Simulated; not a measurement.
# Cs2Y2Cd2Se6, r2SCAN: a self-consistent calculation at fixed positions

Program: an electronic-structure code (development build), plane waves with its own PAW datasets. The cell matches entry 4313788 of the Crystallography Open Database, at 0.981 times its volume per atom.

## Input

Lengths are in Å, energies in eV and positions fractional. Keys for the starting density, mixing and convergence are left out.

```yaml
crystal:
  lattice:
    - [4.212133, 0.0, 0.0]
    - [2.106066, -7.86011, 0.0]
    - [0.0, 0.0, -10.994813]
  atoms:
    - { symbol: Cs, position: [0.74239, 0.51522, 0.75] }
    - { symbol: Cs, position: [0.25761, 0.48478, 0.25] }
    - { symbol: "Y", position: [0.0, 0.0, 0.0] }
    - { symbol: "Y", position: [0.0, 0.0, 0.5] }
    - { symbol: Cd, position: [0.45766, 0.08468, 0.75] }
    - { symbol: Cd, position: [0.54234, 0.91532, 0.25] }
    - { symbol: Se, position: [0.37962, 0.24076, 0.95493] }
    - { symbol: Se, position: [0.62038, 0.75924, 0.45493] }
    - { symbol: Se, position: [0.62038, 0.75924, 0.04507] }
    - { symbol: Se, position: [0.37962, 0.24076, 0.54507] }
    - { symbol: Se, position: [0.05921, 0.88158, 0.75] }
    - { symbol: Se, position: [0.94079, 0.11842, 0.25] }
kpoints:
  mp_grid: { grid: [5, 3, 2], shift: [0.5, 0.0, 0.0] }
magnetization:
  spin_polarized: false
scf:
  occupations: { method: fermi_dirac }
  lower_state_search: "off"
hamiltonian:
  pseudopotentials: { kind: paw }
  xc: r2scan
basis:
  ecutwfc: 500
```

## Result

- Free energy: -68515.7016 eV per cell, -5709.6418 eV per atom (its zero depends on the PAW datasets)
- Energy extrapolated to zero smearing: -68515.7016 eV per cell
- Valence electrons: 176
- k-points at the start of the run: 16
- Spin: not polarised

Electrons near each atom are the smooth valence density's integral over a sphere (radii in Å: Cs 1.40, Y 1.40, Cd 1.40, Se 1.40). The spheres may overlap, only waves up to 11 Å⁻¹ are summed, and the values aren't ionic charges.

| Atom | Electrons |
|---|---|
| Cs 1 | 6.70 |
| Cs 2 | 6.70 |
| Y 3 | 8.76 |
| Y 4 | 8.76 |
| Cd 5 | 18.90 |
| Cd 6 | 18.90 |
| Se 7 | 15.13 |
| Se 8 | 15.13 |
| Se 9 | 15.13 |
| Se 10 | 15.13 |
| Se 11 | 15.17 |
| Se 12 | 15.17 |

Long-wave Fourier components of the smooth valence density, as its integral over the cell times exp(-iG·r), in electrons:

| h k l | d, Å | Re | Im |
|---|---|---|---|
| 0 1 0 | 7.860 | 62.0 | 0.00 |
| 0 1 1 | 6.394 | 13.6 | 0.00 |
| 0 1 -1 | 6.394 | -13.6 | 0.00 |
| 0 0 2 | 5.497 | -10.9 | 0.00 |
| 0 1 2 | 4.505 | -20.0 | 0.00 |
| 0 1 -2 | 4.505 | -20.0 | 0.00 |
| 1 0 0 | 4.069 | -30.7 | 0.00 |
| 1 1 0 | 4.069 | -30.7 | 0.00 |
| 0 2 0 | 3.930 | -10.9 | 0.00 |
| 1 0 1 | 3.816 | 18.0 | 0.00 |
| 1 0 -1 | 3.816 | -18.0 | 0.00 |
| 1 1 1 | 3.816 | -18.0 | 0.00 |
| 1 1 -1 | 3.816 | 18.0 | 0.00 |
| 0 2 1 | 3.701 | 5.04 | 0.00 |

This state isn't known to be the ground state.
